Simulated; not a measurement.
# Te4Au2Cl2, r2SCAN: a self-consistent calculation at fixed positions

Program: an electronic-structure code (development build), plane waves with its own PAW datasets. The cell is strained, with displaced atoms. It was generated, and needn't be a real material.

## Input

Lengths are in Å, energies in eV and positions fractional. Keys for the starting density, mixing and convergence are left out.

```yaml
crystal:
  lattice:
    - [4.039549, -0.052693, 0.026078]
    - [2.097549, -6.06524, 0.016376]
    - [-0.05691, 0.004935, -8.902028]
  atoms:
    - { symbol: Te, position: [0.594928, 0.772876, 0.952304] }
    - { symbol: Te, position: [0.387096, 0.215124, 0.443603] }
    - { symbol: Te, position: [0.391075, 0.232768, 0.047482] }
    - { symbol: Te, position: [0.573076, 0.78179, 0.547912] }
    - { symbol: Au, position: [0.091458, 0.838187, 0.747864] }
    - { symbol: Au, position: [0.884841, 0.160834, 0.233145] }
    - { symbol: Cl, position: [0.840934, 0.315391, 0.768744] }
    - { symbol: Cl, position: [0.189058, 0.618794, 0.243964] }
kpoints:
  mp_grid: { grid: [5, 3, 2], shift: [0.0, 0.5, 0.0] }
magnetization:
  spin_polarized: false
scf:
  occupations: { method: fermi_dirac }
  lower_state_search: "off"
hamiltonian:
  pseudopotentials: { kind: paw }
  xc: r2scan
basis:
  ecutwfc: 500
```

## Result

- Free energy: -56475.3238 eV per cell, -7059.4155 eV per atom (its zero depends on the PAW datasets)
- Energy extrapolated to zero smearing: -56475.2975 eV per cell
- Valence electrons: 116
- k-points at the start of the run: 16
- Spin: not polarised

Electrons near each atom are the smooth valence density's integral over a sphere (radii in Å: Te 1.40, Au 1.40, Cl 1.28). The spheres may overlap, only waves up to 11 Å⁻¹ are summed, and the values aren't ionic charges.

| Atom | Electrons |
|---|---|
| Te 1 | 13.99 |
| Te 2 | 14.00 |
| Te 3 | 14.03 |
| Te 4 | 14.04 |
| Au 5 | 17.89 |
| Au 6 | 17.93 |
| Cl 7 | 6.17 |
| Cl 8 | 6.18 |

Long-wave Fourier components of the smooth valence density, as its integral over the cell times exp(-iG·r), in electrons:

| h k l | d, Å | Re | Im |
|---|---|---|---|
| 0 0 1 | 8.902 | 2.93 | -0.64 |
| 0 1 0 | 6.037 | 19.9 | -1.36 |
| 0 1 -1 | 4.998 | 31.7 | -4.07 |
| 0 1 1 | 4.995 | -34.8 | -0.62 |
| 0 0 2 | 4.451 | -0.89 | -1.70 |
| 1 1 0 | 3.860 | -1.05 | -0.09 |
| 1 0 0 | 3.800 | -9.87 | -1.81 |
| 0 1 -2 | 3.584 | -3.16 | 2.66 |
| 0 1 2 | 3.581 | -3.43 | 0.00 |
| 1 1 -1 | 3.558 | -5.62 | -0.39 |
| 1 1 1 | 3.525 | 8.85 | 2.22 |
| 1 0 -1 | 3.510 | 0.62 | 0.82 |
| 1 0 1 | 3.480 | 2.66 | 4.28 |
| 0 2 0 | 3.019 | -47.9 | -0.73 |

This state isn't known to be the ground state.
